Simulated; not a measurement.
# Yb4Mn4Ge4, PBE: a self-consistent calculation at fixed positions

Program: an electronic-structure code (development build), plane waves with its own PAW datasets. The cell is a known structure type with other elements put in, at an estimated volume. It was generated, and needn't be a real material.

## Input

Lengths are in Å, energies in eV and positions fractional. Keys for the starting density, mixing and convergence are left out.

```yaml
crystal:
  lattice:
    - [7.008035, 0.0, 0.0]
    - [0.0, 4.073868, 0.0]
    - [0.0, 0.0, 8.044406]
  atoms:
    - { symbol: Yb, position: [0.02392, 0.25, 0.67861] }
    - { symbol: Yb, position: [0.47608, 0.75, 0.17861] }
    - { symbol: Yb, position: [0.52392, 0.25, 0.82139] }
    - { symbol: Yb, position: [0.97608, 0.75, 0.32139] }
    - { symbol: Mn, position: [0.1388, 0.25, 0.0571] }
    - { symbol: Mn, position: [0.3612, 0.75, 0.5571] }
    - { symbol: Mn, position: [0.6388, 0.25, 0.4429] }
    - { symbol: Mn, position: [0.8612, 0.75, 0.9429] }
    - { symbol: Ge, position: [0.2741, 0.25, 0.3768] }
    - { symbol: Ge, position: [0.2259, 0.75, 0.8768] }
    - { symbol: Ge, position: [0.7741, 0.25, 0.1232] }
    - { symbol: Ge, position: [0.7259, 0.75, 0.6232] }
kpoints:
  mp_grid: { grid: [3, 5, 3], shift: [0.5, 0.0, 0.5] }
magnetization:
  spin_polarized: false
scf:
  occupations: { method: methfessel_paxton, width: 0.1042 }
  lower_state_search: "off"
hamiltonian:
  pseudopotentials: { kind: paw }
  xc: pbe
basis:
  ecutwfc: 420
```

## Result

- Free energy: -87956.6364 eV per cell, -7329.7197 eV per atom (its zero depends on the PAW datasets)
- Energy extrapolated to zero smearing: -87956.6391 eV per cell
- Valence electrons: 212
- k-points at the start of the run: 12
- Spin: not polarised

Electrons near each atom are the smooth valence density's integral over a sphere (radii in Å: Yb 1.40, Mn 1.40, Ge 1.40). The spheres may overlap, only waves up to 11 Å⁻¹ are summed, and the values aren't ionic charges.

| Atom | Electrons |
|---|---|
| Yb 1 | 22.08 |
| Yb 2 | 22.08 |
| Yb 3 | 22.08 |
| Yb 4 | 22.08 |
| Mn 5 | 14.38 |
| Mn 6 | 14.38 |
| Mn 7 | 14.38 |
| Mn 8 | 14.38 |
| Ge 9 | 13.11 |
| Ge 10 | 13.11 |
| Ge 11 | 13.11 |
| Ge 12 | 13.11 |

Long-wave Fourier components of the smooth valence density, as its integral over the cell times exp(-iG·r), in electrons:

| h k l | d, Å | Re | Im |
|---|---|---|---|
| 1 0 1 | 5.284 | 1.40 | 0.00 |
| 1 0 -1 | 5.284 | 1.40 | 0.00 |
| 0 0 2 | 4.022 | -9.88 | 0.00 |
| 0 1 1 | 3.634 | 19.2 | 0.00 |
| 0 1 -1 | 3.634 | -19.2 | 0.00 |
| 2 0 0 | 3.504 | 20.1 | 0.00 |
| 1 0 2 | 3.489 | 10.5 | 0.00 |
| 1 0 -2 | 3.489 | -10.5 | 0.00 |
| 1 1 1 | 3.226 | 1.73 | 0.00 |
| 1 1 -1 | 3.226 | 1.73 | 0.00 |
| 1 -1 1 | 3.226 | -1.73 | 0.00 |
| 1 -1 -1 | 3.226 | -1.73 | 0.00 |
| 2 0 1 | 3.212 | 11.7 | 0.00 |
| 2 0 -1 | 3.212 | -11.7 | 0.00 |

This state isn't known to be the ground state.
